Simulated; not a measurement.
# Sn2ZnNa6, a composed functional: a self-consistent calculation at fixed positions

Program: an electronic-structure code (development build), plane waves with its own PAW datasets. The cell matches entry 4101591 of the Crystallography Open Database, at 1.034 times its volume per atom.

## Input

Lengths are in Å, energies in eV and positions fractional. Keys for the starting density, mixing and convergence are left out.

```yaml
crystal:
  lattice:
    - [0.0, 5.535096, 0.0]
    - [5.095387, -2.767548, 0.0]
    - [1.322576, 0.0, -9.32789]
  atoms:
    - { symbol: Sn, position: [0.14474, 0.28948, 0.75097] }
    - { symbol: Sn, position: [0.85526, 0.71052, 0.24903] }
    - { symbol: Zn, position: [0.0, 0.0, 0.0] }
    - { symbol: Na, position: [0.4703, 0.9406, 0.7247] }
    - { symbol: Na, position: [0.5297, 0.0594, 0.2753] }
    - { symbol: Na, position: [0.2926, 0.5852, 0.0705] }
    - { symbol: Na, position: [0.7074, 0.4148, 0.9295] }
    - { symbol: Na, position: [0.1736, 0.3472, 0.4092] }
    - { symbol: Na, position: [0.8264, 0.6528, 0.5908] }
kpoints:
  mp_grid: { grid: [4, 4, 2], shift: [0.0, 0.5, 0.0] }
magnetization:
  spin_polarized: false
scf:
  occupations: { method: fermi_dirac }
  lower_state_search: "off"
hamiltonian:
  pseudopotentials: { kind: paw }
  xc: { exchange: r2scan, correlation: pbesol }
basis:
  ecutwfc: 500
```

## Result

- Free energy: -24370.9299 eV per cell, -2707.8811 eV per atom (its zero depends on the PAW datasets)
- Energy extrapolated to zero smearing: -24370.9230 eV per cell
- Valence electrons: 94
- k-points at the start of the run: 12
- Spin: not polarised

Electrons near each atom are the smooth valence density's integral over a sphere (radii in Å: Sn 1.40, Zn 1.40, Na 1.40). The spheres may overlap, only waves up to 11 Å⁻¹ are summed, and the values aren't ionic charges.

| Atom | Electrons |
|---|---|
| Sn 1 | 12.27 |
| Sn 2 | 12.27 |
| Zn 3 | 11.16 |
| Na 4 | 8.22 |
| Na 5 | 8.22 |
| Na 6 | 8.23 |
| Na 7 | 8.23 |
| Na 8 | 8.19 |
| Na 9 | 8.19 |

Long-wave Fourier components of the smooth valence density, as its integral over the cell times exp(-iG·r), in electrons:

| h k l | d, Å | Re | Im |
|---|---|---|---|
| 0 0 1 | 9.328 | 10.0 | 0.00 |
| 0 1 0 | 5.045 | -3.15 | 0.00 |
| 1 0 0 | 4.853 | 12.1 | 0.00 |
| 1 -1 0 | 4.853 | 12.1 | 0.00 |
| 0 1 1 | 4.724 | 16.1 | 0.00 |
| 0 0 2 | 4.664 | -10.7 | 0.00 |
| 1 0 1 | 4.429 | 9.23 | 0.00 |
| 1 -1 -1 | 4.429 | 9.23 | 0.00 |
| 0 1 -1 | 4.198 | -8.49 | 0.00 |
| 1 0 -1 | 4.191 | -3.14 | 0.00 |
| 1 -1 1 | 4.191 | -3.14 | 0.00 |
| 0 1 2 | 3.693 | 8.24 | 0.00 |
| 1 0 2 | 3.482 | 11.6 | 0.00 |
| 1 -1 -2 | 3.482 | 11.6 | 0.00 |

This state isn't known to be the ground state.
